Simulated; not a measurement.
# LuN, PBE: a self-consistent calculation at fixed positions

Program: an electronic-structure code (development build), plane waves with its own PAW datasets. The cell matches entry 9008670 of the Crystallography Open Database, at 1.005 times its volume per atom.

## Input

Lengths are in Å, energies in eV and positions fractional. Keys for the starting density, mixing and convergence are left out.

```yaml
crystal:
  lattice:
    - [0.0, 2.387295, 2.387295]
    - [2.387295, 0.0, 2.387295]
    - [2.387295, 2.387295, 0.0]
  atoms:
    - { symbol: Lu, position: [0.0, 0.0, 0.0] }
    - { symbol: "N", position: [0.5, 0.5, 0.5] }
kpoints:
  mp_grid: { grid: [6, 6, 6], shift: [0.0, 0.0, 0.0] }
magnetization:
  spin_polarized: false
scf:
  occupations: { method: fermi_dirac }
  lower_state_search: "off"
hamiltonian:
  pseudopotentials: { kind: paw }
  xc: pbe
basis:
  ecutwfc: 420
```

## Result

- Free energy: -15119.9422 eV per cell, -7559.9711 eV per atom (its zero depends on the PAW datasets)
- Energy extrapolated to zero smearing: -15119.9399 eV per cell
- Valence electrons: 30
- k-points at the start of the run: 16
- Spin: not polarised

Electrons near each atom are the smooth valence density's integral over a sphere (radii in Å: Lu 1.40, N 1.02). The spheres may overlap, only waves up to 11 Å⁻¹ are summed, and the values aren't ionic charges.

| Atom | Electrons |
|---|---|
| Lu 1 | 23.11 |
| N 2 | 4.87 |

Long-wave Fourier components of the smooth valence density, as its integral over the cell times exp(-iG·r), in electrons:

| h k l | d, Å | Re | Im |
|---|---|---|---|
| 0 0 1 | 2.757 | 13.1 | 0.00 |
| 0 1 0 | 2.757 | 13.1 | 0.00 |
| 1 0 0 | 2.757 | 13.1 | 0.00 |
| 1 1 1 | 2.757 | 13.1 | 0.00 |
| 0 1 1 | 2.387 | 17.5 | 0.00 |
| 1 0 1 | 2.387 | 17.5 | 0.00 |
| 1 1 0 | 2.387 | 17.5 | 0.00 |
| 0 1 -1 | 1.688 | 11.6 | 0.00 |
| 1 0 -1 | 1.688 | 11.6 | 0.00 |
| 1 1 2 | 1.688 | 11.6 | 0.00 |
| 1 2 1 | 1.688 | 11.6 | 0.00 |
| 1 -1 0 | 1.688 | 11.6 | 0.00 |
| 2 1 1 | 1.688 | 11.6 | 0.00 |
| 0 1 2 | 1.440 | 7.12 | 0.00 |

This state isn't known to be the ground state.
